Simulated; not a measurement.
# Ni4Ga12, r2SCAN: a self-consistent calculation at fixed positions

Program: an electronic-structure code (development build), plane waves with its own PAW datasets. The cell is a known structure type with other elements put in, at an estimated volume. It was generated, and needn't be a real material.

## Input

Lengths are in Å, energies in eV and positions fractional. Keys for the starting density, mixing and convergence are left out.

```yaml
crystal:
  lattice:
    - [6.304427, 0.0, 0.0]
    - [0.0, 6.304427, 0.0]
    - [0.0, 0.0, 6.531655]
  atoms:
    - { symbol: Ni, position: [0.34101, 0.34101, 0.0] }
    - { symbol: Ni, position: [0.15899, 0.84101, 0.5] }
    - { symbol: Ni, position: [0.65899, 0.65899, 0.0] }
    - { symbol: Ni, position: [0.84101, 0.15899, 0.5] }
    - { symbol: Ga, position: [0.0, 0.5, 0.0] }
    - { symbol: Ga, position: [0.0, 0.5, 0.5] }
    - { symbol: Ga, position: [0.5, 0.0, 0.5] }
    - { symbol: Ga, position: [0.5, 0.0, 0.0] }
    - { symbol: Ga, position: [0.15468, 0.15468, 0.26404] }
    - { symbol: Ga, position: [0.34532, 0.65468, 0.76404] }
    - { symbol: Ga, position: [0.84532, 0.84532, 0.26404] }
    - { symbol: Ga, position: [0.65468, 0.34532, 0.76404] }
    - { symbol: Ga, position: [0.65468, 0.34532, 0.23596] }
    - { symbol: Ga, position: [0.84532, 0.84532, 0.73596] }
    - { symbol: Ga, position: [0.34532, 0.65468, 0.23596] }
    - { symbol: Ga, position: [0.15468, 0.15468, 0.73596] }
kpoints:
  mp_grid: { grid: [3, 3, 3], shift: [0.0, 0.0, 0.0] }
magnetization:
  spin_polarized: false
scf:
  occupations: { method: methfessel_paxton, width: 0.0366 }
  lower_state_search: "off"
hamiltonian:
  pseudopotentials: { kind: paw }
  xc: r2scan
basis:
  ecutwfc: 500
```

## Result

- Free energy: -68866.8573 eV per cell, -4304.1786 eV per atom (its zero depends on the PAW datasets)
- Energy extrapolated to zero smearing: -68866.8573 eV per cell
- Valence electrons: 228
- k-points at the start of the run: 6
- Spin: not polarised

Electrons near each atom are the smooth valence density's integral over a sphere (radii in Å: Ni 1.38, Ga 1.40). The spheres may overlap, only waves up to 11 Å⁻¹ are summed, and the values aren't ionic charges.

| Atom | Electrons |
|---|---|
| Ni 1 | 18.05 |
| Ni 2 | 18.05 |
| Ni 3 | 18.05 |
| Ni 4 | 18.05 |
| Ga 5 | 12.07 |
| Ga 6 | 12.07 |
| Ga 7 | 12.07 |
| Ga 8 | 12.07 |
| Ga 9 | 12.02 |
| Ga 10 | 12.02 |
| Ga 11 | 12.02 |
| Ga 12 | 12.02 |
| Ga 13 | 12.02 |
| Ga 14 | 12.02 |
| Ga 15 | 12.02 |
| Ga 16 | 12.02 |

Long-wave Fourier components of the smooth valence density, as its integral over the cell times exp(-iG·r), in electrons:

| h k l | d, Å | Re | Im |
|---|---|---|---|
| 0 1 1 | 4.536 | -38.5 | 0.00 |
| 0 1 -1 | 4.536 | -38.5 | 0.00 |
| 1 0 1 | 4.536 | -38.5 | 0.00 |
| 1 0 -1 | 4.536 | -38.5 | 0.00 |
| 1 1 0 | 4.458 | 2.75 | 0.00 |
| 1 -1 0 | 4.458 | 2.75 | 0.00 |
| 1 1 1 | 3.682 | -37.3 | 0.00 |
| 1 1 -1 | 3.682 | -37.3 | 0.00 |
| 1 -1 1 | 3.682 | 37.3 | 0.00 |
| 1 -1 -1 | 3.682 | 37.3 | 0.00 |
| 0 0 2 | 3.266 | 20.2 | 0.00 |
| 0 2 0 | 3.152 | -13.2 | 0.00 |
| 2 0 0 | 3.152 | -13.2 | 0.00 |
| 1 2 0 | 2.819 | -13.3 | 0.00 |

This state isn't known to be the ground state.
